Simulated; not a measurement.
# Th2S2, r2SCAN with spin-orbit coupling: a self-consistent calculation at fixed positions

Program: an electronic-structure code (development build), plane waves with its own PAW datasets. The cell is strained, with displaced atoms. It was generated, and needn't be a real material.

## Input

Lengths are in Å, energies in eV and positions fractional. Keys for the starting density, mixing and convergence are left out.

```yaml
crystal:
  lattice:
    - [-2.748832, 5.691964, 2.904535]
    - [2.851356, 0.052172, 2.902715]
    - [2.895611, 2.915413, 0.007917]
  atoms:
    - { symbol: Th, position: [0.003705, 0.008828, 0.047325] }
    - { symbol: Th, position: [0.477932, 0.460222, 0.040723] }
    - { symbol: S, position: [0.270189, 0.733844, 0.482663] }
    - { symbol: S, position: [0.771202, 0.266664, 0.495824] }
kpoints:
  mp_grid: { grid: [3, 5, 5], shift: [0.0, 0.5, 0.0] }
magnetization:
  noncollinear: true
  spin_orbit: true
scf:
  occupations: { method: gaussian, width: 0.0118 }
hamiltonian:
  pseudopotentials: { kind: paw_fr }
  xc: r2scan
basis:
  ecutwfc: 500
```

## Result

- Free energy: -28245.2826 eV per cell, -7061.3207 eV per atom (its zero depends on the PAW datasets)
- Energy extrapolated to zero smearing: -28245.2826 eV per cell
- Valence electrons: 36
- k-points at the start of the run: 38
- Spin: spinor wavefunctions, with every site's spin moment under 0.01 μB

Electrons near each atom are the smooth valence density's integral over a sphere (radii in Å: Th 1.40, S 1.32). The spheres may overlap, only waves up to 11 Å⁻¹ are summed, and the values aren't ionic charges.

| Atom | Electrons |
|---|---|
| Th 1 | 8.60 |
| Th 2 | 8.61 |
| S 3 | 5.71 |
| S 4 | 5.58 |

Long-wave Fourier components of the smooth valence density, as its integral over the cell times exp(-iG·r), in electrons:

| h k l | d, Å | Re | Im |
|---|---|---|---|
| 1 0 0 | 6.557 | 0.13 | -1.53 |
| 1 0 1 | 3.487 | -0.53 | -1.01 |
| 0 1 1 | 3.476 | 0.64 | -1.66 |
| 0 1 0 | 3.476 | -0.54 | -1.56 |
| 1 1 1 | 3.359 | 2.79 | -0.72 |
| 0 0 1 | 3.346 | 2.74 | -3.05 |
| 2 0 0 | 3.279 | 2.94 | 2.68 |
| 1 -1 0 | 3.277 | 2.96 | 0.44 |
| 1 1 0 | 2.899 | 11.6 | 0.42 |
| 2 0 1 | 2.866 | 11.4 | -2.02 |
| 1 -1 -1 | 2.847 | 11.2 | 0.67 |
| 2 1 1 | 2.663 | -0.77 | -1.82 |
| 1 0 -1 | 2.646 | 0.28 | -0.37 |
| 2 -1 0 | 2.583 | 0.38 | -0.15 |

This state isn't known to be the ground state.
